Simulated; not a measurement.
# Bi2O4BrSc, a composed functional: a self-consistent calculation at fixed positions

Program: an electronic-structure code (development build), plane waves with its own PAW datasets. The cell is a known structure type with other elements put in, then strained and with its atoms displaced. It was generated, and needn't be a real material.

## Input

Lengths are in Å, energies in eV and positions fractional. Keys for the starting density, mixing and convergence are left out.

```yaml
crystal:
  lattice:
    - [3.825511, -0.00246, -0.003666]
    - [-0.00246, 3.821806, -0.004832]
    - [-0.008439, -0.011123, 8.793871]
  atoms:
    - { symbol: Bi, position: [0.509111, 0.475594, 0.732569] }
    - { symbol: Bi, position: [0.475432, 0.487532, 0.290392] }
    - { symbol: O, position: [0.502576, 0.003291, 0.855509] }
    - { symbol: O, position: [0.024393, 0.549464, 0.818492] }
    - { symbol: O, position: [0.551674, 0.014619, 0.15199] }
    - { symbol: O, position: [0.006198, 0.527432, 0.151107] }
    - { symbol: Br, position: [0.041218, 0.988142, 0.49605] }
    - { symbol: Sc, position: [0.013041, 0.969716, 0.006413] }
kpoints:
  mp_grid: { grid: [5, 5, 2], shift: [0.5, 0.0, 0.5] }
magnetization:
  spin_polarized: false
scf:
  occupations: { method: fermi_dirac, width: 0.0378 }
  lower_state_search: "off"
hamiltonian:
  pseudopotentials: { kind: paw }
  xc: { exchange: { slater: 0.26, pbe: 0.74 }, correlation: pbe }
basis:
  ecutwfc: 420
```

## Result

- Free energy: -31701.0652 eV per cell, -3962.6332 eV per atom (its zero depends on the PAW datasets)
- Energy extrapolated to zero smearing: -31701.0652 eV per cell
- Valence electrons: 72
- k-points at the start of the run: 25
- Spin: not polarised

Electrons near each atom are the smooth valence density's integral over a sphere (radii in Å: Bi 1.40, O 0.95, Br 1.40, Sc 1.40). The spheres may overlap, only waves up to 11 Å⁻¹ are summed, and the values aren't ionic charges.

| Atom | Electrons |
|---|---|
| Bi 1 | 13.02 |
| Bi 2 | 12.73 |
| O 3 | 5.69 |
| O 4 | 5.75 |
| O 5 | 5.64 |
| O 6 | 5.66 |
| Br 7 | 6.09 |
| Sc 8 | 9.52 |

Long-wave Fourier components of the smooth valence density, as its integral over the cell times exp(-iG·r), in electrons:

| h k l | d, Å | Re | Im |
|---|---|---|---|
| 0 0 1 | 8.794 | 11.6 | 0.20 |
| 0 0 2 | 4.397 | -15.2 | 1.52 |
| 1 0 0 | 3.825 | -7.65 | -1.83 |
| 0 1 0 | 3.822 | -7.50 | 1.36 |
| 1 0 -1 | 3.510 | 6.12 | 1.51 |
| 0 1 -1 | 3.508 | 7.90 | 3.19 |
| 1 0 1 | 3.506 | 5.82 | 0.83 |
| 0 1 1 | 3.502 | 7.48 | 1.17 |
| 0 0 3 | 2.931 | -5.65 | -4.63 |
| 1 0 -2 | 2.889 | 18.3 | 2.86 |
| 0 1 -2 | 2.888 | 24.4 | 3.23 |
| 1 0 2 | 2.883 | 22.8 | -4.09 |
| 0 1 2 | 2.881 | 23.4 | 0.71 |
| 1 -1 0 | 2.705 | 4.88 | -3.54 |

This state isn't known to be the ground state.
